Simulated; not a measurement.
# Sb2FeDy6, r2SCAN: a self-consistent calculation at fixed positions

Program: an electronic-structure code (development build), plane waves with its own PAW datasets. The cell is strained, with displaced atoms. It was generated, and needn't be a real material.

## Input

Lengths are in Å, energies in eV and positions fractional. Keys for the starting density, mixing and convergence are left out.

```yaml
crystal:
  lattice:
    - [4.086055, 7.123143, 0.031902]
    - [-4.088254, 7.124413, 0.070928]
    - [-0.019906, 0.030283, 4.088108]
  atoms:
    - { symbol: Sb, position: [0.303662, 0.359685, 0.968187] }
    - { symbol: Sb, position: [0.671991, 0.657458, 0.967693] }
    - { symbol: Fe, position: [0.992095, 0.006396, 0.517217] }
    - { symbol: Dy, position: [0.619865, 0.399835, 0.506048] }
    - { symbol: Dy, position: [0.402311, 0.99436, 0.503426] }
    - { symbol: Dy, position: [0.991407, 0.591356, 0.502231] }
    - { symbol: Dy, position: [0.226082, 0.769913, 0.987417] }
    - { symbol: Dy, position: [0.759894, 0.992254, 0.993361] }
    - { symbol: Dy, position: [0.004269, 0.243204, 0.977763] }
kpoints:
  mp_grid: { grid: [3, 3, 5], shift: [0.5, 0.0, 0.5] }
magnetization:
  spin_polarized: false
scf:
  occupations: { method: fermi_dirac }
  lower_state_search: standard
hamiltonian:
  pseudopotentials: { kind: paw }
  xc: r2scan
basis:
  ecutwfc: 500
```

## Result

- Free energy: -81169.2956 eV per cell, -9018.8106 eV per atom (its zero depends on the PAW datasets)
- Energy extrapolated to zero smearing: -81168.4009 eV per cell
- Valence electrons: 166
- k-points at the start of the run: 23
- Spin: not polarised

Electrons near each atom are the smooth valence density's integral over a sphere (radii in Å: Sb 1.40, Fe 1.40, Dy 1.40). The spheres may overlap, only waves up to 11 Å⁻¹ are summed, and the values aren't ionic charges.

| Atom | Electrons |
|---|---|
| Sb 1 | 13.32 |
| Sb 2 | 13.38 |
| Fe 3 | 15.64 |
| Dy 4 | 17.84 |
| Dy 5 | 17.82 |
| Dy 6 | 17.89 |
| Dy 7 | 17.92 |
| Dy 8 | 17.91 |
| Dy 9 | 17.95 |

Long-wave Fourier components of the smooth valence density, as its integral over the cell times exp(-iG·r), in electrons:

| h k l | d, Å | Re | Im |
|---|---|---|---|
| 1 1 0 | 7.123 | 8.13 | -3.89 |
| 0 1 0 | 7.090 | 8.47 | 0.82 |
| 1 0 0 | 7.089 | 16.3 | 2.52 |
| 1 2 0 | 4.106 | 3.29 | -2.18 |
| 2 1 0 | 4.106 | 4.11 | 7.01 |
| 0 0 1 | 4.088 | 8.25 | 11.0 |
| 1 -1 0 | 4.087 | 0.87 | -2.01 |
| 1 1 1 | 3.568 | 2.98 | 4.01 |
| 0 1 1 | 3.566 | 2.08 | 1.42 |
| 2 2 0 | 3.562 | 12.7 | -1.64 |
| 0 2 0 | 3.545 | 17.0 | 4.86 |
| 2 0 0 | 3.545 | 5.06 | -3.28 |
| 1 0 -1 | 3.543 | 3.69 | -5.22 |
| 1 0 1 | 3.539 | 4.46 | -2.28 |

This state isn't known to be the ground state.
